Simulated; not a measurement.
# Si2SrPd2, PBE with spin-orbit coupling: a self-consistent calculation at fixed positions

Program: an electronic-structure code (development build), plane waves with its own PAW datasets. The cell matches entry 1538944 of the Crystallography Open Database, at 1.042 times its volume per atom.

## Input

Lengths are in Å, energies in eV and positions fractional. Keys for the starting density, mixing and convergence are left out.

```yaml
crystal:
  lattice:
    - [0.0, 4.37026, 0.0]
    - [4.37026, 0.0, 0.0]
    - [2.18513, 2.18513, -5.00704]
  atoms:
    - { symbol: Si, position: [0.375, 0.375, 0.25] }
    - { symbol: Si, position: [0.625, 0.625, 0.75] }
    - { symbol: Sr, position: [0.0, 0.0, 0.0] }
    - { symbol: Pd, position: [0.75, 0.25, 0.5], spin: 1, spin_axis: [0.37138, 0.37138, -0.85098] }
    - { symbol: Pd, position: [0.25, 0.75, 0.5], spin: 1, spin_axis: [0.37138, 0.37138, -0.85098] }
kpoints:
  mp_grid: { grid: [5, 5, 4], shift: [0.0, 0.0, 0.5] }
magnetization:
  noncollinear: true
  spin_orbit: true
scf:
  occupations: { method: fermi_dirac, width: 0.0912 }
hamiltonian:
  pseudopotentials: { kind: paw_fr }
  xc: pbe
basis:
  ecutwfc: 420
```

## Result

- Free energy: -18770.0152 eV per cell, -3754.0030 eV per atom (its zero depends on the PAW datasets)
- Energy extrapolated to zero smearing: -18769.9744 eV per cell
- Valence electrons: 54
- k-points at the start of the run: 30
- Spin: spinor wavefunctions, with every site's spin moment under 0.01 μB

Electrons near each atom are the smooth valence density's integral over a sphere (radii in Å: Si 1.40, Sr 1.40, Pd 1.40). The spheres may overlap, only waves up to 11 Å⁻¹ are summed, and the values aren't ionic charges.

| Atom | Electrons |
|---|---|
| Si 1 | 3.43 |
| Si 2 | 3.43 |
| Sr 3 | 8.08 |
| Pd 4 | 17.40 |
| Pd 5 | 17.40 |

Long-wave Fourier components of the smooth valence density, as its integral over the cell times exp(-iG·r), in electrons:

| h k l | d, Å | Re | Im |
|---|---|---|---|
| 0 0 1 | 5.007 | -23.3 | 0.00 |
| 0 1 0 | 4.005 | 3.40 | 0.00 |
| 0 1 1 | 4.005 | 3.40 | 0.00 |
| 1 0 0 | 4.005 | 3.40 | 0.00 |
| 1 0 1 | 4.005 | 3.40 | 0.00 |
| 1 1 1 | 3.090 | -16.8 | 0.00 |
| 1 -1 0 | 3.090 | -16.8 | 0.00 |
| 0 1 2 | 2.653 | 4.86 | 0.00 |
| 0 1 -1 | 2.653 | 4.86 | 0.00 |
| 1 0 2 | 2.653 | 4.86 | 0.00 |
| 1 0 -1 | 2.653 | 4.86 | 0.00 |
| 1 1 0 | 2.630 | 24.6 | 0.00 |
| 1 1 2 | 2.630 | 24.6 | 0.00 |
| 1 -1 1 | 2.630 | 24.6 | 0.00 |

This state isn't known to be the ground state.
